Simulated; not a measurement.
# Nb2Ge2Ba, PBE0: a self-consistent calculation at fixed positions

Program: an electronic-structure code (development build), plane waves with its own PAW datasets. The cell is a known structure type with other elements put in, at an estimated volume. It was generated, and needn't be a real material.

## Input

Lengths are in Å, energies in eV and positions fractional. Keys for the starting density, mixing and convergence are left out.

```yaml
crystal:
  lattice:
    - [0.0, 4.64960348, 0.0]
    - [4.64960348, 0.0, 0.0]
    - [2.32480224, 2.32480224, -5.64025881]
  atoms:
    - { symbol: Nb, position: [0.75, 0.25, 0.5] }
    - { symbol: Nb, position: [0.25, 0.75, 0.5] }
    - { symbol: Ge, position: [0.386, 0.386, 0.228] }
    - { symbol: Ge, position: [0.614, 0.614, 0.772] }
    - { symbol: Ba, position: [0.0, 0.0, 0.0] }
kpoints:
  mp_grid: { grid: [3, 3, 2], shift: [0, 0, 0] }
magnetization:
  spin_polarized: false
scf:
  occupations: { method: fermi_dirac }
hamiltonian:
  pseudopotentials: { kind: paw }
  xc: pbe0
basis:
  ecutwfc: 420
```

## Result

The hybrid ran on the mesh above. Its free energy and density were then corrected to a 4×4×3 mesh, by adding the change that a PBE run showed between the two meshes.

- Free energy: -23653.3000 eV per cell, -4730.6600 eV per atom (its zero depends on the PAW datasets)
- Valence electrons: 64
- k-points at the start of the run: 8
- Spin: not polarised

Electrons near each atom are the smooth valence density's integral over a sphere (radii in Å: Nb 1.40, Ge 1.40, Ba 1.40). The spheres may overlap, only waves up to 11 Å⁻¹ are summed, and the values aren't ionic charges.

| Atom | Electrons |
|---|---|
| Nb 1 | 11.06 |
| Nb 2 | 11.06 |
| Ge 3 | 13.08 |
| Ge 4 | 13.08 |
| Ba 5 | 7.37 |

Long-wave Fourier components of the smooth valence density, as its integral over the cell times exp(-iG·r), in electrons:

| h k l | d, Å | Re | Im |
|---|---|---|---|
| 0 0 1 | 5.640 | -10.7 | 0.00 |
| 0 1 0 | 4.299 | -11.7 | 0.00 |
| 0 1 1 | 4.299 | -11.7 | 0.00 |
| 1 0 0 | 4.299 | -11.7 | 0.00 |
| 1 0 1 | 4.299 | -11.7 | 0.00 |
| 1 1 1 | 3.288 | 9.69 | 0.00 |
| 1 -1 0 | 3.288 | 9.69 | 0.00 |
| 0 1 2 | 2.924 | 13.7 | 0.00 |
| 0 1 -1 | 2.924 | 13.7 | 0.00 |
| 1 0 2 | 2.924 | 13.7 | 0.00 |
| 1 0 -1 | 2.924 | 13.7 | 0.00 |
| 1 1 0 | 2.840 | 18.1 | 0.00 |
| 1 1 2 | 2.840 | 18.1 | 0.00 |
| 1 -1 1 | 2.840 | 18.1 | 0.00 |

This state isn't known to be the ground state.
